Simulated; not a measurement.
# FeB2, PBE: a self-consistent calculation at fixed positions

Program: an electronic-structure code (development build), plane waves with its own PAW datasets. The cell is a known structure type with other elements put in, at an estimated volume. It was generated, and needn't be a real material.

## Input

Lengths are in Å, energies in eV and positions fractional. Keys for the starting density, mixing and convergence are left out.

```yaml
crystal:
  lattice:
    - [2.233612, 0.0, 0.0]
    - [0.0, 2.233612, 0.0]
    - [0.0, 0.0, 4.264244]
  atoms:
    - { symbol: Fe, position: [0.5, 0.5, 0.0] }
    - { symbol: B, position: [0.0, 0.0, 0.2717] }
    - { symbol: B, position: [0.0, 0.0, 0.7283] }
kpoints:
  mp_grid: { grid: [8, 8, 4], shift: [0.5, 0.5, 0.0] }
magnetization:
  spin_polarized: false
scf:
  occupations: { method: fermi_dirac }
  lower_state_search: "off"
hamiltonian:
  pseudopotentials: { kind: paw }
  xc: pbe
basis:
  ecutwfc: 420
```

## Result

- Free energy: -4790.6028 eV per cell, -1596.8676 eV per atom (its zero depends on the PAW datasets)
- Energy extrapolated to zero smearing: -4790.5748 eV per cell
- Valence electrons: 22
- k-points at the start of the run: 30
- Spin: not polarised

Electrons near each atom are the smooth valence density's integral over a sphere (radii in Å: Fe 1.40, B 1.15). The spheres may overlap, only waves up to 11 Å⁻¹ are summed, and the values aren't ionic charges.

| Atom | Electrons |
|---|---|
| Fe 1 | 18.36 |
| B 2 | 3.36 |
| B 3 | 3.36 |

Long-wave Fourier components of the smooth valence density, as its integral over the cell times exp(-iG·r), in electrons:

| h k l | d, Å | Re | Im |
|---|---|---|---|
| 0 0 1 | 4.264 | 12.9 | 0.00 |
| 0 1 0 | 2.234 | -7.84 | 0.00 |
| 1 0 0 | 2.234 | -7.84 | 0.00 |
| 0 0 2 | 2.132 | 7.77 | 0.00 |
| 0 1 1 | 1.979 | -8.39 | 0.00 |
| 0 1 -1 | 1.979 | -8.39 | 0.00 |
| 1 0 1 | 1.979 | -8.39 | 0.00 |
| 1 0 -1 | 1.979 | -8.39 | 0.00 |
| 1 1 0 | 1.579 | 6.57 | 0.00 |
| 1 -1 0 | 1.579 | 6.57 | 0.00 |
| 0 1 2 | 1.542 | -6.25 | 0.00 |
| 0 1 -2 | 1.542 | -6.25 | 0.00 |
| 1 0 2 | 1.542 | -6.25 | 0.00 |
| 1 0 -2 | 1.542 | -6.25 | 0.00 |

This state isn't known to be the ground state.
